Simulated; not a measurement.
# O2Na5SNi, r2SCAN: a self-consistent calculation at fixed positions

Program: an electronic-structure code (development build), plane waves with its own PAW datasets. The cell is strained, with displaced atoms. It was generated, and needn't be a real material.

## Input

Lengths are in Å, energies in eV and positions fractional. Keys for the starting density, mixing and convergence are left out.

```yaml
crystal:
  lattice:
    - [4.596479, -0.078496, 0.009807]
    - [-0.078496, 4.509703, -0.117929]
    - [0.017426, -0.209544, 8.131454]
  atoms:
    - { symbol: O, position: [0.982859, 0.002679, 0.224364] }
    - { symbol: O, position: [0.96655, 0.032671, 0.792976] }
    - { symbol: Na, position: [0.015972, 0.484201, 0.248137] }
    - { symbol: Na, position: [0.468567, 0.024522, 0.244647] }
    - { symbol: Na, position: [0.996888, 0.493672, 0.738741] }
    - { symbol: Na, position: [0.477795, 0.928267, 0.705517] }
    - { symbol: S, position: [0.503571, 0.508092, 0.495427] }
    - { symbol: Na, position: [0.988863, 0.039047, 0.534792] }
    - { symbol: Ni, position: [0.045591, 0.0146, 0.988304] }
kpoints:
  mp_grid: { grid: [4, 4, 3], shift: [0.0, 0.0, 0.0] }
magnetization:
  spin_polarized: false
scf:
  occupations: { method: fermi_dirac, width: 0.0485 }
  lower_state_search: "off"
hamiltonian:
  pseudopotentials: { kind: paw }
  xc: r2scan
basis:
  ecutwfc: 500
```

## Result

- Free energy: -15335.4293 eV per cell, -1703.9366 eV per atom (its zero depends on the PAW datasets)
- Energy extrapolated to zero smearing: -15335.3782 eV per cell
- Valence electrons: 81
- k-points at the start of the run: 26
- Spin: not polarised

Electrons near each atom are the smooth valence density's integral over a sphere (radii in Å: O 0.95, Na 1.40, S 1.32, Ni 1.38). The spheres may overlap, only waves up to 11 Å⁻¹ are summed, and the values aren't ionic charges.

| Atom | Electrons |
|---|---|
| O 1 | 5.63 |
| O 2 | 5.81 |
| Na 3 | 8.40 |
| Na 4 | 8.37 |
| Na 5 | 8.42 |
| Na 6 | 8.41 |
| S 7 | 5.30 |
| Na 8 | 8.42 |
| Ni 9 | 18.36 |

Long-wave Fourier components of the smooth valence density, as its integral over the cell times exp(-iG·r), in electrons:

| h k l | d, Å | Re | Im |
|---|---|---|---|
| 0 0 1 | 8.123 | 3.38 | 2.38 |
| 1 0 0 | 4.594 | 29.3 | -5.30 |
| 0 1 0 | 4.503 | 28.7 | -3.19 |
| 0 0 2 | 4.062 | -12.1 | -5.21 |
| 0 1 -1 | 4.028 | 16.4 | -2.63 |
| 1 0 1 | 4.004 | 13.3 | -1.62 |
| 1 0 -1 | 3.994 | 16.5 | -7.04 |
| 0 1 1 | 3.855 | 9.77 | 0.49 |
| 1 -1 0 | 3.273 | 5.97 | 3.27 |
| 1 1 0 | 3.162 | 5.81 | -10.5 |
| 0 1 -2 | 3.097 | 8.40 | 0.38 |
| 1 -1 1 | 3.078 | 3.52 | -2.96 |
| 1 0 2 | 3.047 | 6.68 | 0.60 |
| 1 0 -2 | 3.039 | 6.93 | -4.73 |

This state isn't known to be the ground state.
